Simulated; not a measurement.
# C4B4Tb2, PBE: a self-consistent calculation at fixed positions

Program: an electronic-structure code (development build), plane waves with its own PAW datasets. The cell is strained, with displaced atoms. It was generated, and needn't be a real material.

## Input

Lengths are in Å, energies in eV and positions fractional. Keys for the starting density, mixing and convergence are left out.

```yaml
crystal:
  lattice:
    - [5.375884, 0.041132, 0.003403]
    - [0.041132, 5.416208, 0.038784]
    - [0.002281, 0.025992, 3.617991]
  atoms:
    - { symbol: C, position: [0.15875, 0.656662, 0.495588] }
    - { symbol: C, position: [0.346673, 0.156793, 0.510865] }
    - { symbol: C, position: [0.822816, 0.34501, 0.5039] }
    - { symbol: C, position: [0.660809, 0.837433, 0.497217] }
    - { symbol: B, position: [0.35233, 0.861304, 0.512155] }
    - { symbol: B, position: [0.135607, 0.362981, 0.509362] }
    - { symbol: B, position: [0.641481, 0.137379, 0.488385] }
    - { symbol: B, position: [0.870132, 0.633787, 0.518058] }
    - { symbol: Tb, position: [0.991818, 0.997528, 0.002248] }
    - { symbol: Tb, position: [0.504013, 0.500881, 0.999147] }
kpoints:
  mp_grid: { grid: [4, 4, 5], shift: [0.0, 0.5, 0.0] }
magnetization:
  spin_polarized: false
scf:
  occupations: { method: fermi_dirac }
  lower_state_search: "off"
hamiltonian:
  pseudopotentials: { kind: paw }
  xc: pbe
basis:
  ecutwfc: 420
```

## Result

- Free energy: -21509.0180 eV per cell, -2150.9018 eV per atom (its zero depends on the PAW datasets)
- Energy extrapolated to zero smearing: -21508.2513 eV per cell
- Valence electrons: 66
- k-points at the start of the run: 40
- Spin: not polarised

Electrons near each atom are the smooth valence density's integral over a sphere (radii in Å: C 1.06, B 1.15, Tb 1.40). The spheres may overlap, only waves up to 11 Å⁻¹ are summed, and the values aren't ionic charges.

| Atom | Electrons |
|---|---|
| C 1 | 4.33 |
| C 2 | 4.24 |
| C 3 | 4.28 |
| C 4 | 4.20 |
| B 5 | 3.70 |
| B 6 | 3.60 |
| B 7 | 3.84 |
| B 8 | 3.84 |
| Tb 9 | 16.97 |
| Tb 10 | 16.97 |

Long-wave Fourier components of the smooth valence density, as its integral over the cell times exp(-iG·r), in electrons:

| h k l | d, Å | Re | Im |
|---|---|---|---|
| 0 1 0 | 5.415 | -0.19 | 0.41 |
| 1 0 0 | 5.375 | -0.18 | 1.40 |
| 1 1 0 | 3.844 | 21.2 | 0.72 |
| 1 -1 0 | 3.786 | 20.5 | -0.34 |
| 0 0 1 | 3.618 | 8.18 | 0.33 |
| 0 1 1 | 3.028 | 0.21 | -0.11 |
| 1 0 1 | 3.003 | 0.30 | 0.59 |
| 1 0 -1 | 3.000 | -0.06 | 0.90 |
| 0 1 -1 | 2.989 | 0.07 | 0.49 |
| 0 2 0 | 2.708 | 17.1 | 0.12 |
| 2 0 0 | 2.688 | 16.4 | 0.36 |
| 1 1 1 | 2.649 | 25.3 | -0.17 |
| 1 -1 -1 | 2.628 | 25.0 | 0.59 |
| 1 1 -1 | 2.620 | 24.5 | 0.57 |

This state isn't known to be the ground state.
